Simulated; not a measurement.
# Zn6Ho2Ge3, r2SCAN: a self-consistent calculation at fixed positions

Program: an electronic-structure code (development build), plane waves with its own PAW datasets. The cell is a known structure type with other elements put in, then strained and with its atoms displaced. It was generated, and needn't be a real material.

## Input

Lengths are in Å, energies in eV and positions fractional. Keys for the starting density, mixing and convergence are left out.

```yaml
crystal:
  lattice:
    - [7.609664, -0.022663, -0.0015]
    - [-3.824459, 6.628349, 0.002907]
    - [-0.000799, 0.001326, 4.061793]
  atoms:
    - { symbol: Zn, position: [0.19722, 0.996258, 0.955331] }
    - { symbol: Zn, position: [0.814625, 0.805199, 0.91824] }
    - { symbol: Zn, position: [0.018201, 0.196874, 0.023911] }
    - { symbol: Ho, position: [0.340155, 0.676283, 0.937394] }
    - { symbol: Ho, position: [0.650847, 0.346028, 0.034242] }
    - { symbol: Ge, position: [0.380266, 0.989188, 0.501767] }
    - { symbol: Ge, position: [0.599314, 0.618502, 0.484553] }
    - { symbol: Ge, position: [0.975181, 0.355859, 0.457736] }
    - { symbol: Zn, position: [0.721371, 0.026363, 0.497898] }
    - { symbol: Zn, position: [0.297452, 0.272327, 0.530357] }
    - { symbol: Zn, position: [0.998758, 0.687175, 0.499341] }
kpoints:
  mp_grid: { grid: [3, 3, 5], shift: [0.5, 0.0, 0.5] }
magnetization:
  spin_polarized: false
scf:
  occupations: { method: methfessel_paxton, width: 0.1062 }
  lower_state_search: standard
hamiltonian:
  pseudopotentials: { kind: paw }
  xc: r2scan
basis:
  ecutwfc: 500
```

## Result

- Free energy: -55521.6756 eV per cell, -5047.4251 eV per atom (its zero depends on the PAW datasets)
- Energy extrapolated to zero smearing: -55521.6489 eV per cell
- Valence electrons: 156
- k-points at the start of the run: 23
- Spin: not polarised

Electrons near each atom are the smooth valence density's integral over a sphere (radii in Å: Zn 1.40, Ho 1.40, Ge 1.40). The spheres may overlap, only waves up to 11 Å⁻¹ are summed, and the values aren't ionic charges.

| Atom | Electrons |
|---|---|
| Zn 1 | 11.57 |
| Zn 2 | 11.46 |
| Zn 3 | 11.50 |
| Ho 4 | 18.89 |
| Ho 5 | 18.91 |
| Ge 6 | 13.26 |
| Ge 7 | 13.16 |
| Ge 8 | 13.30 |
| Zn 9 | 11.41 |
| Zn 10 | 11.35 |
| Zn 11 | 11.28 |

Long-wave Fourier components of the smooth valence density, as its integral over the cell times exp(-iG·r), in electrons:

| h k l | d, Å | Re | Im |
|---|---|---|---|
| 0 1 0 | 6.617 | -0.14 | -1.52 |
| 1 -1 0 | 6.614 | -0.47 | -2.19 |
| 1 0 0 | 6.580 | -3.43 | -1.02 |
| 0 0 1 | 4.062 | -4.33 | 6.52 |
| 1 -2 0 | 3.826 | 1.00 | -7.54 |
| 1 1 0 | 3.807 | 6.46 | -19.1 |
| 2 -1 0 | 3.805 | -0.87 | 15.0 |
| 0 1 1 | 3.463 | -13.7 | 6.71 |
| 1 -1 -1 | 3.462 | 7.07 | -8.33 |
| 0 1 -1 | 3.461 | 12.4 | -3.50 |
| 1 -1 1 | 3.460 | 3.94 | 2.60 |
| 1 0 -1 | 3.456 | -7.87 | -0.33 |
| 1 0 1 | 3.456 | 8.89 | -5.28 |
| 0 2 0 | 3.308 | -16.6 | -3.09 |

This state isn't known to be the ground state.
